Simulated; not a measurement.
# Cd6C2Cl6, PBE: a self-consistent calculation at fixed positions

Program: an electronic-structure code (development build), plane waves with its own PAW datasets. The cell is a known structure type with other elements put in, at an estimated volume. It was generated, and needn't be a real material.

## Input

Lengths are in Å, energies in eV and positions fractional. Keys for the starting density, mixing and convergence are left out.

```yaml
crystal:
  lattice:
    - [3.747554, 6.490952, 0.0]
    - [-3.747554, 6.490952, 0.0]
    - [0.0, 0.0, 7.004141]
  atoms:
    - { symbol: Cd, position: [0.0, 0.0, 0.5] }
    - { symbol: Cd, position: [0.5, 0.5, 0.0] }
    - { symbol: Cd, position: [0.0, 0.5, 0.0] }
    - { symbol: Cd, position: [0.5, 0.0, 0.0] }
    - { symbol: Cd, position: [0.3333, 0.3334, 0.4935] }
    - { symbol: Cd, position: [0.6667, 0.6666, 0.5065] }
    - { symbol: C, position: [0.3333, 0.3334, 0.8403] }
    - { symbol: C, position: [0.6667, 0.6666, 0.1597] }
    - { symbol: Cl, position: [0.1669, 0.1655, 0.3316] }
    - { symbol: Cl, position: [0.6676, 0.1669, 0.3316] }
    - { symbol: Cl, position: [0.1655, 0.6676, 0.3316] }
    - { symbol: Cl, position: [0.8331, 0.8345, 0.6684] }
    - { symbol: Cl, position: [0.3324, 0.8331, 0.6684] }
    - { symbol: Cl, position: [0.8345, 0.3324, 0.6684] }
kpoints:
  mp_grid: { grid: [3, 3, 3], shift: [0.0, 0.0, 0.5] }
magnetization:
  spin_polarized: false
scf:
  occupations: { method: fermi_dirac }
  lower_state_search: "off"
hamiltonian:
  pseudopotentials: { kind: paw }
  xc: pbe
basis:
  ecutwfc: 420
```

## Result

- Free energy: -56504.9235 eV per cell, -4036.0660 eV per atom (its zero depends on the PAW datasets)
- Energy extrapolated to zero smearing: -56504.7741 eV per cell
- Valence electrons: 170
- k-points at the start of the run: 14
- Spin: not polarised

Electrons near each atom are the smooth valence density's integral over a sphere (radii in Å: Cd 1.40, C 1.06, Cl 1.28). The spheres may overlap, only waves up to 11 Å⁻¹ are summed, and the values aren't ionic charges.

| Atom | Electrons |
|---|---|
| Cd 1 | 18.92 |
| Cd 2 | 18.56 |
| Cd 3 | 18.57 |
| Cd 4 | 18.56 |
| Cd 5 | 18.74 |
| Cd 6 | 18.74 |
| C 7 | 3.26 |
| C 8 | 3.26 |
| Cl 9 | 6.28 |
| Cl 10 | 6.28 |
| Cl 11 | 6.28 |
| Cl 12 | 6.28 |
| Cl 13 | 6.28 |
| Cl 14 | 6.28 |

Long-wave Fourier components of the smooth valence density, as its integral over the cell times exp(-iG·r), in electrons:

| h k l | d, Å | Re | Im |
|---|---|---|---|
| 0 0 1 | 7.004 | -14.2 | 0.00 |
| 1 0 0 | 6.491 | -15.5 | 0.00 |
| 0 1 0 | 6.491 | -15.6 | 0.00 |
| 1 1 0 | 6.491 | -15.5 | 0.00 |
| 1 0 1 | 4.761 | -25.5 | 0.00 |
| 1 0 -1 | 4.761 | -16.9 | 0.00 |
| 0 1 1 | 4.761 | -25.5 | 0.00 |
| 0 1 -1 | 4.761 | -16.9 | 0.00 |
| 1 1 1 | 4.761 | -16.9 | 0.00 |
| 1 1 -1 | 4.761 | -25.5 | 0.00 |
| 1 -1 0 | 3.748 | 26.9 | 0.00 |
| 1 2 0 | 3.748 | 26.9 | 0.00 |
| 2 1 0 | 3.748 | 26.9 | 0.00 |
| 0 0 2 | 3.502 | 72.6 | 0.00 |

This state isn't known to be the ground state.
